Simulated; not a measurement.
# AgHg2Ti, r2SCAN: a self-consistent calculation at fixed positions

Program: an electronic-structure code (development build), plane waves with its own PAW datasets. The cell matches entry 1509376 of the Crystallography Open Database, at 0.991 times its volume per atom.

## Input

Lengths are in Å, energies in eV and positions fractional. Keys for the starting density, mixing and convergence are left out.

```yaml
crystal:
  lattice:
    - [4.137461, 0.0, 0.0]
    - [0.0, 4.137461, 0.0]
    - [0.0, 0.0, 4.047733]
  atoms:
    - { symbol: Ag, position: [0.0, 0.0, 0.0] }
    - { symbol: Hg, position: [0.0, 0.5, 0.5] }
    - { symbol: Hg, position: [0.5, 0.0, 0.5] }
    - { symbol: Ti, position: [0.5, 0.5, 0.0] }
kpoints:
  mp_grid: { grid: [4, 4, 5], shift: [0.5, 0.5, 0.5] }
magnetization:
  spin_polarized: false
scf:
  occupations: { method: fermi_dirac, width: 0.0413 }
  lower_state_search: "off"
hamiltonian:
  pseudopotentials: { kind: paw }
  xc: r2scan
basis:
  ecutwfc: 500
```

## Result

- Free energy: -37763.2805 eV per cell, -9440.8201 eV per atom (its zero depends on the PAW datasets)
- Energy extrapolated to zero smearing: -37763.2694 eV per cell
- Valence electrons: 71
- k-points at the start of the run: 9
- Spin: not polarised

Electrons near each atom are the smooth valence density's integral over a sphere (radii in Å: Ag 1.40, Hg 1.40, Ti 1.40). The spheres may overlap, only waves up to 11 Å⁻¹ are summed, and the values aren't ionic charges.

| Atom | Electrons |
|---|---|
| Ag 1 | 18.26 |
| Hg 2 | 18.85 |
| Hg 3 | 18.85 |
| Ti 4 | 10.73 |

Long-wave Fourier components of the smooth valence density, as its integral over the cell times exp(-iG·r), in electrons:

| h k l | d, Å | Re | Im |
|---|---|---|---|
| 0 1 0 | 4.138 | 6.20 | 0.00 |
| 1 0 0 | 4.138 | 6.20 | 0.00 |
| 0 0 1 | 4.048 | -6.63 | 0.00 |
| 1 1 0 | 2.926 | -5.02 | 0.00 |
| 1 -1 0 | 2.926 | -5.02 | 0.00 |
| 0 1 1 | 2.893 | 5.32 | 0.00 |
| 0 1 -1 | 2.893 | 5.32 | 0.00 |
| 1 0 1 | 2.893 | 5.32 | 0.00 |
| 1 0 -1 | 2.893 | 5.32 | 0.00 |
| 1 1 1 | 2.371 | 35.7 | 0.00 |
| 1 1 -1 | 2.371 | 35.7 | 0.00 |
| 1 -1 1 | 2.371 | 35.7 | 0.00 |
| 1 -1 -1 | 2.371 | 35.7 | 0.00 |
| 0 2 0 | 2.069 | 30.1 | 0.00 |

This state isn't known to be the ground state.
